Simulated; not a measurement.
# CaMg2Sb2, r2SCAN: a self-consistent calculation at fixed positions

Program: an electronic-structure code (development build), plane waves with its own PAW datasets. The cell matches entry 7221200 of the Crystallography Open Database, at 1.014 times its volume per atom.

## Input

Lengths are in Å, energies in eV and positions fractional. Keys for the starting density, mixing and convergence are left out.

```yaml
crystal:
  lattice:
    - [4.681372, 0.0, 0.0]
    - [-2.340686, 4.054189, 0.0]
    - [0.0, 0.0, 7.614764]
  atoms:
    - { symbol: Ca, position: [0.0, 0.0, 0.0] }
    - { symbol: Mg, position: [0.3333, 0.6667, 0.6315] }
    - { symbol: Mg, position: [0.6667, 0.3333, 0.3685] }
    - { symbol: Sb, position: [0.3333, 0.6667, 0.246] }
    - { symbol: Sb, position: [0.6667, 0.3333, 0.754] }
kpoints:
  mp_grid: { grid: [5, 5, 3], shift: [0.0, 0.0, 0.0] }
magnetization:
  spin_polarized: false
scf:
  occupations: { method: fermi_dirac, width: 0.0675 }
  lower_state_search: "off"
hamiltonian:
  pseudopotentials: { kind: paw }
  xc: r2scan
basis:
  ecutwfc: 500
```

## Result

- Free energy: -18677.1718 eV per cell, -3735.4344 eV per atom (its zero depends on the PAW datasets)
- Energy extrapolated to zero smearing: -18677.1718 eV per cell
- Valence electrons: 60
- k-points at the start of the run: 24
- Spin: not polarised

Electrons near each atom are the smooth valence density's integral over a sphere (radii in Å: Ca 1.40, Mg 1.40, Sb 1.40). The spheres may overlap, only waves up to 11 Å⁻¹ are summed, and the values aren't ionic charges.

| Atom | Electrons |
|---|---|
| Ca 1 | 8.32 |
| Mg 2 | 8.86 |
| Mg 3 | 8.86 |
| Sb 4 | 13.30 |
| Sb 5 | 13.30 |

Long-wave Fourier components of the smooth valence density, as its integral over the cell times exp(-iG·r), in electrons:

| h k l | d, Å | Re | Im |
|---|---|---|---|
| 0 0 1 | 7.615 | -3.03 | 0.00 |
| 0 1 0 | 4.054 | -12.2 | 0.00 |
| 1 0 0 | 4.054 | -12.2 | 0.00 |
| 1 -1 0 | 4.054 | -12.2 | 0.00 |
| 0 0 2 | 3.807 | -16.0 | 0.00 |
| 0 1 1 | 3.579 | 19.3 | 0.00 |
| 0 1 -1 | 3.579 | 3.11 | 0.00 |
| 1 0 1 | 3.579 | 3.11 | 0.00 |
| 1 0 -1 | 3.579 | 19.3 | 0.00 |
| 1 -1 1 | 3.579 | 19.3 | 0.00 |
| 1 -1 -1 | 3.579 | 3.12 | 0.00 |
| 0 1 2 | 2.775 | 26.5 | 0.00 |
| 0 1 -2 | 2.775 | 1.57 | 0.00 |
| 1 0 2 | 2.775 | 1.57 | 0.00 |

This state isn't known to be the ground state.
